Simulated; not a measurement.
# Tm2Sb2, PBE: a self-consistent calculation at fixed positions

Program: an electronic-structure code (development build), plane waves with its own PAW datasets. The cell is a known structure type with other elements put in, at an estimated volume. It was generated, and needn't be a real material.

## Input

Lengths are in Å, energies in eV and positions fractional. Keys for the starting density, mixing and convergence are left out.

```yaml
crystal:
  lattice:
    - [3.21621054, 3.21621054, 6.43242108]
    - [-3.21621054, 3.21621054, 0.0]
    - [3.21621054, 3.21621054, 0.0]
  atoms:
    - { symbol: Tm, position: [0.0, 0.0, 0.0], spin: 2.0 }
    - { symbol: Tm, position: [0.5, 0.5, 0.0], spin: -2.0 }
    - { symbol: Sb, position: [0.0, 0.5, 0.5] }
    - { symbol: Sb, position: [0.5, 0.0, 0.5] }
kpoints:
  mp_grid: { grid: [3, 4, 5], shift: [0.0, 0.0, 0.0] }
magnetization:
  spin_polarized: true
scf:
  occupations: { method: tetrahedron }
hamiltonian:
  pseudopotentials: { kind: paw }
  xc: pbe
basis:
  ecutwfc: 420
```

## Result

- Free energy: -38795.6152 eV per cell, -9698.9038 eV per atom (its zero depends on the PAW datasets)
- Valence electrons: 76
- k-points at the start of the run: 24
- Spin: collinear
- Total spin moment of the cell: about 0.0 μB

Electrons near each atom are the smooth valence density's integral over a sphere (radii in Å: Tm 1.40, Sb 1.40). The spheres may overlap, only waves up to 11 Å⁻¹ are summed, and the values aren't ionic charges. The spin moments are the program's own, from other spheres that don't overlap.

| Atom | Electrons | Spin moment, μB |
|---|---|---|
| Tm 1 | 20.66 | 1.46 |
| Tm 2 | 20.66 | -1.46 |
| Sb 3 | 13.21 | 0.01 |
| Sb 4 | 13.21 | -0.01 |

Long-wave Fourier components of the smooth valence density, as its integral over the cell times exp(-iG·r), in electrons:

| h k l | d, Å | Re | Im |
|---|---|---|---|
| 0 0 1 | 3.714 | 14.0 | 0.00 |
| 1 1 0 | 3.714 | 14.0 | 0.00 |
| 1 -1 0 | 3.714 | 14.0 | 0.00 |
| 2 0 1 | 3.714 | 14.0 | 0.00 |
| 1 1 1 | 3.216 | 51.4 | 0.00 |
| 1 -1 1 | 3.216 | 51.4 | 0.00 |
| 2 0 0 | 3.216 | 51.4 | 0.00 |
| 0 2 0 | 2.274 | 39.6 | 0.00 |
| 1 1 -1 | 2.274 | 39.6 | 0.00 |
| 1 -1 -1 | 2.274 | 39.6 | 0.00 |
| 2 0 2 | 2.274 | 39.6 | 0.00 |
| 3 1 1 | 2.274 | 39.6 | 0.00 |
| 3 -1 1 | 2.274 | 39.6 | 0.00 |
| 0 2 1 | 1.939 | 11.5 | 0.00 |

A later search on this cell and these settings reached a state 1.2 meV per atom lower, so the state above isn't the ground state. An open f shell has many self-consistent states, and a run often ends in a higher one.
